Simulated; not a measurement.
# K4Te3Cl, r2SCAN: a self-consistent calculation at fixed positions

Program: an electronic-structure code (development build), plane waves with its own PAW datasets. The cell is a known structure type with other elements put in, at an estimated volume, with no exact symmetry. It was generated, and needn't be a real material.

## Input

Lengths are in Å, energies in eV and positions fractional. Keys for the starting density, mixing and convergence are left out.

```yaml
crystal:
  lattice:
    - [6.64123915, -0.11137188, 0.13036907]
    - [-0.11137188, 7.01600884, 0.20866621]
    - [0.13036907, 0.20866621, 6.77561135]
  atoms:
    - { symbol: K, position: [0.020469, 0.048936, 0.918572] }
    - { symbol: K, position: [0.571206, 0.457742, 0.04591] }
    - { symbol: K, position: [0.532826, 0.968257, 0.520665] }
    - { symbol: K, position: [0.032437, 0.531217, 0.533841] }
    - { symbol: Te, position: [0.980412, 0.464221, 0.005745] }
    - { symbol: Te, position: [0.014497, 0.07752, 0.507222] }
    - { symbol: Te, position: [0.495272, 0.008925, 0.02542] }
    - { symbol: Cl, position: [0.460971, 0.471381, 0.457103] }
kpoints:
  mp_grid: { grid: [3, 3, 3], shift: [0.5, 0.5, 0.0] }
magnetization:
  spin_polarized: false
scf:
  occupations: { method: fermi_dirac, width: 0.0412 }
  lower_state_search: "off"
hamiltonian:
  pseudopotentials: { kind: paw }
  xc: r2scan
basis:
  ecutwfc: 500
```

## Result

- Free energy: -28243.0353 eV per cell, -3530.3794 eV per atom (its zero depends on the PAW datasets)
- Energy extrapolated to zero smearing: -28242.9898 eV per cell
- Valence electrons: 91
- k-points at the start of the run: 14
- Spin: not polarised

Electrons near each atom are the smooth valence density's integral over a sphere (radii in Å: K 1.40, Te 1.40, Cl 1.28). The spheres may overlap, only waves up to 11 Å⁻¹ are summed, and the values aren't ionic charges.

| Atom | Electrons |
|---|---|
| K 1 | 7.94 |
| K 2 | 7.94 |
| K 3 | 7.84 |
| K 4 | 7.86 |
| Te 5 | 14.11 |
| Te 6 | 14.07 |
| Te 7 | 14.04 |
| Cl 8 | 6.21 |

Long-wave Fourier components of the smooth valence density, as its integral over the cell times exp(-iG·r), in electrons:

| h k l | d, Å | Re | Im |
|---|---|---|---|
| 0 1 0 | 7.003 | 6.67 | -13.3 |
| 0 0 1 | 6.762 | 6.93 | 0.35 |
| 1 0 0 | 6.635 | 8.60 | 0.83 |
| 0 1 1 | 5.021 | -6.78 | 2.21 |
| 1 -1 0 | 4.901 | -9.43 | 5.04 |
| 1 0 1 | 4.834 | -6.26 | 15.0 |
| 1 1 0 | 4.736 | -9.20 | -10.0 |
| 0 1 -1 | 4.722 | -6.51 | -7.63 |
| 1 0 -1 | 4.643 | -8.35 | -3.48 |
| 1 1 1 | 4.014 | -12.7 | -4.62 |
| 1 -1 -1 | 3.994 | -14.5 | -11.0 |
| 1 -1 1 | 3.944 | -18.9 | -8.90 |
| 1 1 -1 | 3.757 | -14.5 | -5.33 |
| 0 2 0 | 3.502 | 50.2 | -4.12 |

This state isn't known to be the ground state.
